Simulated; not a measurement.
# B2Cr3Y, a composed functional: a self-consistent calculation at fixed positions

Program: an electronic-structure code (development build), plane waves with its own PAW datasets. The cell is a known structure type with other elements put in, then strained and with its atoms displaced. It was generated, and needn't be a real material.

## Input

Lengths are in Å, energies in eV and positions fractional. Keys for the starting density, mixing and convergence are left out.

```yaml
crystal:
  lattice:
    - [2.542937, 4.348356, 0.040943]
    - [-2.470071, 4.306287, -0.018109]
    - [0.035577, 0.007942, 3.004001]
  atoms:
    - { symbol: B, position: [0.338161, 0.354052, 0.031849] }
    - { symbol: B, position: [0.664267, 0.655671, 0.964879] }
    - { symbol: Cr, position: [0.440336, 0.536661, 0.519843] }
    - { symbol: Cr, position: [0.503836, 0.028104, 0.468895] }
    - { symbol: Cr, position: [0.010839, 0.486545, 0.52895] }
    - { symbol: "Y", position: [0.044957, 0.999714, 0.022443] }
kpoints:
  mp_grid: { grid: [4, 4, 6], shift: [0.0, 0.5, 0.5] }
magnetization:
  spin_polarized: false
scf:
  occupations: { method: gaussian, width: 0.1889 }
  lower_state_search: "off"
hamiltonian:
  pseudopotentials: { kind: paw }
  xc: { exchange: r2scan, correlation: pbe }
basis:
  ecutwfc: 500
```

## Result

- Free energy: -14316.9055 eV per cell, -2386.1509 eV per atom (its zero depends on the PAW datasets)
- Energy extrapolated to zero smearing: -14316.8539 eV per cell
- Valence electrons: 59
- k-points at the start of the run: 48
- Spin: not polarised

Electrons near each atom are the smooth valence density's integral over a sphere (radii in Å: B 1.15, Cr 1.40, Y 1.40). The spheres may overlap, only waves up to 11 Å⁻¹ are summed, and the values aren't ionic charges.

| Atom | Electrons |
|---|---|
| B 1 | 3.63 |
| B 2 | 3.22 |
| Cr 3 | 14.61 |
| Cr 4 | 14.26 |
| Cr 5 | 14.36 |
| Y 6 | 9.37 |

Long-wave Fourier components of the smooth valence density, as its integral over the cell times exp(-iG·r), in electrons:

| h k l | d, Å | Re | Im |
|---|---|---|---|
| 1 0 0 | 4.369 | -5.67 | -6.84 |
| 1 1 0 | 4.327 | -5.73 | 1.73 |
| 0 1 0 | 4.306 | -6.25 | -0.29 |
| 0 0 1 | 3.003 | -19.9 | 0.35 |
| 2 1 0 | 2.518 | -1.66 | -7.80 |
| 1 -1 0 | 2.506 | -3.33 | 3.45 |
| 1 0 1 | 2.502 | 10.4 | 3.79 |
| 0 1 -1 | 2.484 | 11.7 | 4.86 |
| 1 2 0 | 2.482 | -1.62 | 3.14 |
| 1 1 1 | 2.473 | 11.4 | -3.21 |
| 1 1 -1 | 2.462 | 10.4 | -4.20 |
| 1 0 -1 | 2.449 | 10.3 | 0.68 |
| 0 1 1 | 2.443 | 9.98 | -4.27 |
| 2 0 0 | 2.184 | 21.6 | 1.87 |

This state isn't known to be the ground state.
